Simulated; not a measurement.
# Sb12Ru4, PBE: a self-consistent calculation at fixed positions

Program: an electronic-structure code (development build), plane waves with its own PAW datasets. The cell is a known structure type with other elements put in, then strained and with its atoms displaced. It was generated, and needn't be a real material.

## Input

Lengths are in Å, energies in eV and positions fractional. Keys for the starting density, mixing and convergence are left out.

```yaml
crystal:
  lattice:
    - [-4.716953, 4.728909, 4.501438]
    - [4.746077, -4.849552, 4.651205]
    - [4.542167, 4.674767, -4.622081]
  atoms:
    - { symbol: Sb, position: [0.496073, 0.17243, 0.358279] }
    - { symbol: Sb, position: [0.80571, 0.166095, 0.656549] }
    - { symbol: Sb, position: [0.521205, 0.8681, 0.643462] }
    - { symbol: Sb, position: [0.179909, 0.847052, 0.353283] }
    - { symbol: Sb, position: [0.339396, 0.489989, 0.154447] }
    - { symbol: Sb, position: [0.644456, 0.779115, 0.123264] }
    - { symbol: Sb, position: [0.652129, 0.482585, 0.802668] }
    - { symbol: Sb, position: [0.331337, 0.182201, 0.837462] }
    - { symbol: Sb, position: [0.145734, 0.355157, 0.528002] }
    - { symbol: Sb, position: [0.16193, 0.645885, 0.798687] }
    - { symbol: Sb, position: [0.827302, 0.643233, 0.493424] }
    - { symbol: Sb, position: [0.830066, 0.341157, 0.18555] }
    - { symbol: Ru, position: [0.481797, 0.501389, 0.51482] }
    - { symbol: Ru, position: [0.005527, 0.014399, 0.500685] }
    - { symbol: Ru, position: [0.48328, 0.994956, 0.006923] }
    - { symbol: Ru, position: [0.985041, 0.524255, 0.980045] }
kpoints:
  mp_grid: { grid: [3, 3, 3], shift: [0.0, 0.5, 0.5] }
magnetization:
  spin_polarized: false
scf:
  occupations: { method: fermi_dirac }
  lower_state_search: "off"
hamiltonian:
  pseudopotentials: { kind: paw }
  xc: pbe
basis:
  ecutwfc: 420
```

## Result

- Free energy: -101327.3305 eV per cell, -6332.9582 eV per atom (its zero depends on the PAW datasets)
- Energy extrapolated to zero smearing: -101327.1452 eV per cell
- Valence electrons: 244
- k-points at the start of the run: 14
- Spin: not polarised

Electrons near each atom are the smooth valence density's integral over a sphere (radii in Å: Sb 1.40, Ru 1.40). The spheres may overlap, only waves up to 11 Å⁻¹ are summed, and the values aren't ionic charges.

| Atom | Electrons |
|---|---|
| Sb 1 | 13.20 |
| Sb 2 | 13.27 |
| Sb 3 | 13.19 |
| Sb 4 | 13.19 |
| Sb 5 | 13.10 |
| Sb 6 | 13.09 |
| Sb 7 | 13.41 |
| Sb 8 | 13.16 |
| Sb 9 | 13.37 |
| Sb 10 | 13.38 |
| Sb 11 | 13.11 |
| Sb 12 | 13.10 |
| Ru 13 | 15.49 |
| Ru 14 | 15.36 |
| Ru 15 | 15.26 |
| Ru 16 | 15.39 |

Long-wave Fourier components of the smooth valence density, as its integral over the cell times exp(-iG·r), in electrons:

| h k l | d, Å | Re | Im |
|---|---|---|---|
| 1 -1 0 | 6.731 | -15.1 | -4.79 |
| 0 1 -1 | 6.642 | -16.8 | 8.40 |
| 0 1 0 | 6.535 | -20.3 | -3.02 |
| 1 0 -1 | 6.499 | -14.5 | -1.24 |
| 0 0 1 | 6.484 | -20.6 | 8.87 |
| 1 0 0 | 6.472 | -17.6 | -0.41 |
| 1 -1 1 | 4.698 | -40.5 | -4.07 |
| 1 -1 -1 | 4.642 | -33.0 | 0.70 |
| 1 1 -1 | 4.575 | -38.8 | 3.11 |
| 1 -2 1 | 3.898 | -13.5 | 2.16 |
| 1 -2 0 | 3.860 | -11.2 | -0.68 |
| 0 2 -1 | 3.824 | -15.7 | -8.90 |
| 2 -1 0 | 3.821 | -11.6 | -4.55 |
| 2 -1 -1 | 3.811 | -11.4 | -2.84 |

This state isn't known to be the ground state.
